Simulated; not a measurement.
# Rb4Ge2Se6, PBE: a self-consistent calculation at fixed positions

Program: an electronic-structure code (development build), plane waves with its own PAW datasets. The cell is a known structure type with other elements put in, then strained and with its atoms displaced. It was generated, and needn't be a real material.

## Input

Lengths are in Å, energies in eV and positions fractional. Keys for the starting density, mixing and convergence are left out.

```yaml
crystal:
  lattice:
    - [-0.113078, 6.868524, 0.078046]
    - [6.75126, -3.544339, -0.220533]
    - [1.330287, 3.325849, -8.149801]
  atoms:
    - { symbol: Rb, position: [0.897377, 0.581546, 0.804212] }
    - { symbol: Rb, position: [0.136744, 0.459122, 0.186028] }
    - { symbol: Rb, position: [0.282391, 0.206676, 0.638895] }
    - { symbol: Rb, position: [0.696026, 0.793978, 0.369822] }
    - { symbol: Ge, position: [0.435164, 0.047681, 0.182219] }
    - { symbol: Ge, position: [0.568116, 0.958866, 0.820062] }
    - { symbol: Se, position: [0.749802, 0.004548, 0.987004] }
    - { symbol: Se, position: [0.250744, 0.008537, 0.985283] }
    - { symbol: Se, position: [0.570676, 0.375156, 0.21484] }
    - { symbol: Se, position: [0.426689, 0.636121, 0.780119] }
    - { symbol: Se, position: [0.218189, 0.829305, 0.40219] }
    - { symbol: Se, position: [0.777413, 0.185795, 0.609017] }
kpoints:
  mp_grid: { grid: [3, 3, 3], shift: [0.5, 0.0, 0.0] }
magnetization:
  spin_polarized: false
scf:
  occupations: { method: fermi_dirac }
  lower_state_search: "off"
hamiltonian:
  pseudopotentials: { kind: paw }
  xc: pbe
basis:
  ecutwfc: 420
```

## Result

- Free energy: -54482.4840 eV per cell, -4540.2070 eV per atom (its zero depends on the PAW datasets)
- Energy extrapolated to zero smearing: -54482.4839 eV per cell
- Valence electrons: 160
- k-points at the start of the run: 14
- Spin: not polarised

Electrons near each atom are the smooth valence density's integral over a sphere (radii in Å: Rb 1.40, Ge 1.40, Se 1.40). The spheres may overlap, only waves up to 11 Å⁻¹ are summed, and the values aren't ionic charges.

| Atom | Electrons |
|---|---|
| Rb 1 | 7.46 |
| Rb 2 | 7.45 |
| Rb 3 | 7.47 |
| Rb 4 | 7.46 |
| Ge 5 | 13.46 |
| Ge 6 | 13.78 |
| Se 7 | 15.27 |
| Se 8 | 15.13 |
| Se 9 | 15.11 |
| Se 10 | 15.16 |
| Se 11 | 15.29 |
| Se 12 | 15.33 |

Long-wave Fourier components of the smooth valence density, as its integral over the cell times exp(-iG·r), in electrons:

| h k l | d, Å | Re | Im |
|---|---|---|---|
| 0 0 1 | 8.147 | 18.4 | 4.00 |
| 0 1 0 | 6.568 | 36.6 | 0.10 |
| 1 -1 0 | 5.979 | -27.4 | -0.53 |
| 1 0 1 | 5.775 | -25.3 | 1.79 |
| 0 1 1 | 5.677 | 11.3 | 1.96 |
| 1 -1 1 | 5.562 | -31.6 | -0.98 |
| 1 0 0 | 5.518 | -36.5 | -1.23 |
| 0 1 -1 | 4.690 | 22.1 | -4.41 |
| 1 -1 -1 | 4.314 | 35.6 | 2.35 |
| 1 0 2 | 4.179 | 36.3 | -0.16 |
| 0 0 2 | 4.073 | -15.3 | 3.01 |
| 1 0 -1 | 3.897 | -0.71 | -1.22 |
| 1 -1 2 | 3.869 | -3.21 | -0.49 |
| 0 1 2 | 3.807 | -9.22 | 6.38 |

This state isn't known to be the ground state.
